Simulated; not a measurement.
# IrO6Ba2Sr, PBEsol: a self-consistent calculation at fixed positions

Program: an electronic-structure code (development build), plane waves with its own PAW datasets. The cell is strained, with displaced atoms. It was generated, and needn't be a real material.

## Input

Lengths are in Å, energies in eV and positions fractional. Keys for the starting density, mixing and convergence are left out.

```yaml
crystal:
  lattice:
    - [6.363912, 0.162867, -0.099573]
    - [3.277396, 5.333481, 0.009761]
    - [3.100662, 1.869789, 4.87914]
  atoms:
    - { symbol: Ir, position: [0.499281, 0.495936, 0.501987] }
    - { symbol: O, position: [0.718766, 0.727473, 0.272369] }
    - { symbol: O, position: [0.276352, 0.725657, 0.715524] }
    - { symbol: O, position: [0.718653, 0.270866, 0.725648] }
    - { symbol: O, position: [0.273063, 0.282696, 0.723711] }
    - { symbol: O, position: [0.279951, 0.720591, 0.279106] }
    - { symbol: O, position: [0.725405, 0.278326, 0.275797] }
    - { symbol: Ba, position: [0.248405, 0.250125, 0.246807] }
    - { symbol: Ba, position: [0.744379, 0.751147, 0.754637] }
    - { symbol: Sr, position: [0.00044, 0.005018, 0.002823] }
kpoints:
  mp_grid: { grid: [4, 4, 4], shift: [0.0, 0.5, 0.5] }
magnetization:
  spin_polarized: false
scf:
  occupations: { method: methfessel_paxton, width: 0.0372 }
  lower_state_search: "off"
hamiltonian:
  pseudopotentials: { kind: paw }
  xc: pbesol
basis:
  ecutwfc: 420
```

## Result

- Free energy: -30386.9621 eV per cell, -3038.6962 eV per atom (its zero depends on the PAW datasets)
- Energy extrapolated to zero smearing: -30386.9615 eV per cell
- Valence electrons: 83
- k-points at the start of the run: 32
- Spin: not polarised

Electrons near each atom are the smooth valence density's integral over a sphere (radii in Å: Ir 1.40, O 0.95, Ba 1.40, Sr 1.40). The spheres may overlap, only waves up to 11 Å⁻¹ are summed, and the values aren't ionic charges.

| Atom | Electrons |
|---|---|
| Ir 1 | 16.95 |
| O 2 | 5.58 |
| O 3 | 5.64 |
| O 4 | 5.67 |
| O 5 | 5.61 |
| O 6 | 5.68 |
| O 7 | 5.65 |
| Ba 8 | 7.30 |
| Ba 9 | 7.30 |
| Sr 10 | 8.25 |

Long-wave Fourier components of the smooth valence density, as its integral over the cell times exp(-iG·r), in electrons:

| h k l | d, Å | Re | Im |
|---|---|---|---|
| 1 1 1 | 5.150 | -13.0 | -0.68 |
| 1 0 0 | 5.085 | -12.2 | -0.12 |
| 0 1 0 | 4.911 | -11.6 | -0.51 |
| 0 0 1 | 4.906 | -11.4 | -0.03 |
| 1 1 0 | 4.480 | 19.2 | 0.14 |
| 0 1 1 | 4.314 | 19.2 | -0.29 |
| 1 0 1 | 4.232 | 19.2 | 0.30 |
| 2 1 1 | 3.178 | 14.6 | -0.20 |
| 1 2 1 | 3.124 | 14.1 | 0.75 |
| 1 0 -1 | 3.092 | 13.7 | 0.78 |
| 1 1 2 | 3.033 | 13.6 | -0.37 |
| 1 -1 0 | 3.009 | 13.2 | 0.76 |
| 0 1 -1 | 2.984 | 12.9 | -0.03 |
| 2 2 1 | 2.737 | -3.92 | -0.87 |

This state isn't known to be the ground state.
